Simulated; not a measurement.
# As2Zr2Ag2, r2SCAN: a self-consistent calculation at fixed positions

Program: an electronic-structure code (development build), plane waves with its own PAW datasets. The cell is a known structure type with other elements put in, then strained and with its atoms displaced. It was generated, and needn't be a real material.

## Input

Lengths are in Å, energies in eV and positions fractional. Keys for the starting density, mixing and convergence are left out.

```yaml
crystal:
  lattice:
    - [4.189548, 0.045152, -0.013571]
    - [-2.055671, 3.746136, 0.080017]
    - [-0.025333, 0.157842, 7.991795]
  atoms:
    - { symbol: As, position: [0.334124, 0.654733, 0.255121] }
    - { symbol: As, position: [0.661315, 0.335203, 0.758552] }
    - { symbol: Zr, position: [0.991869, 0.997254, 0.997354] }
    - { symbol: Zr, position: [0.004789, 0.99659, 0.501357] }
    - { symbol: Ag, position: [0.338318, 0.663523, 0.759368] }
    - { symbol: Ag, position: [0.653154, 0.316255, 0.250867] }
kpoints:
  mp_grid: { grid: [5, 5, 3], shift: [0.5, 0.0, 0.5] }
magnetization:
  spin_polarized: false
scf:
  occupations: { method: fermi_dirac }
  lower_state_search: "off"
hamiltonian:
  pseudopotentials: { kind: paw }
  xc: r2scan
basis:
  ecutwfc: 500
```

## Result

- Free energy: -33328.2374 eV per cell, -5554.7062 eV per atom (its zero depends on the PAW datasets)
- Energy extrapolated to zero smearing: -33328.2009 eV per cell
- Valence electrons: 92
- k-points at the start of the run: 38
- Spin: not polarised

Electrons near each atom are the smooth valence density's integral over a sphere (radii in Å: As 1.40, Zr 1.40, Ag 1.40). The spheres may overlap, only waves up to 11 Å⁻¹ are summed, and the values aren't ionic charges.

| Atom | Electrons |
|---|---|
| As 1 | 14.27 |
| As 2 | 14.29 |
| Zr 3 | 9.75 |
| Zr 4 | 9.73 |
| Ag 5 | 18.40 |
| Ag 6 | 18.39 |

Long-wave Fourier components of the smooth valence density, as its integral over the cell times exp(-iG·r), in electrons:

| h k l | d, Å | Re | Im |
|---|---|---|---|
| 0 0 1 | 7.987 | 1.26 | 0.23 |
| 0 0 2 | 3.994 | -37.7 | 4.07 |
| 0 1 0 | 3.766 | -11.1 | -0.96 |
| 1 0 0 | 3.694 | -13.2 | -0.44 |
| 1 -1 0 | 3.628 | -9.81 | 0.56 |
| 0 1 1 | 3.459 | -6.54 | -0.84 |
| 1 0 1 | 3.370 | 3.76 | 1.13 |
| 0 1 -1 | 3.356 | 5.43 | 0.71 |
| 1 0 -1 | 3.337 | -4.73 | 0.05 |
| 1 -1 -1 | 3.335 | 3.99 | -0.20 |
| 1 -1 1 | 3.272 | -4.77 | 1.22 |
| 0 1 2 | 2.795 | 31.2 | -0.28 |
| 1 0 2 | 2.730 | 33.5 | -0.99 |
| 1 -1 -2 | 2.719 | 30.6 | 0.71 |

This state isn't known to be the ground state.
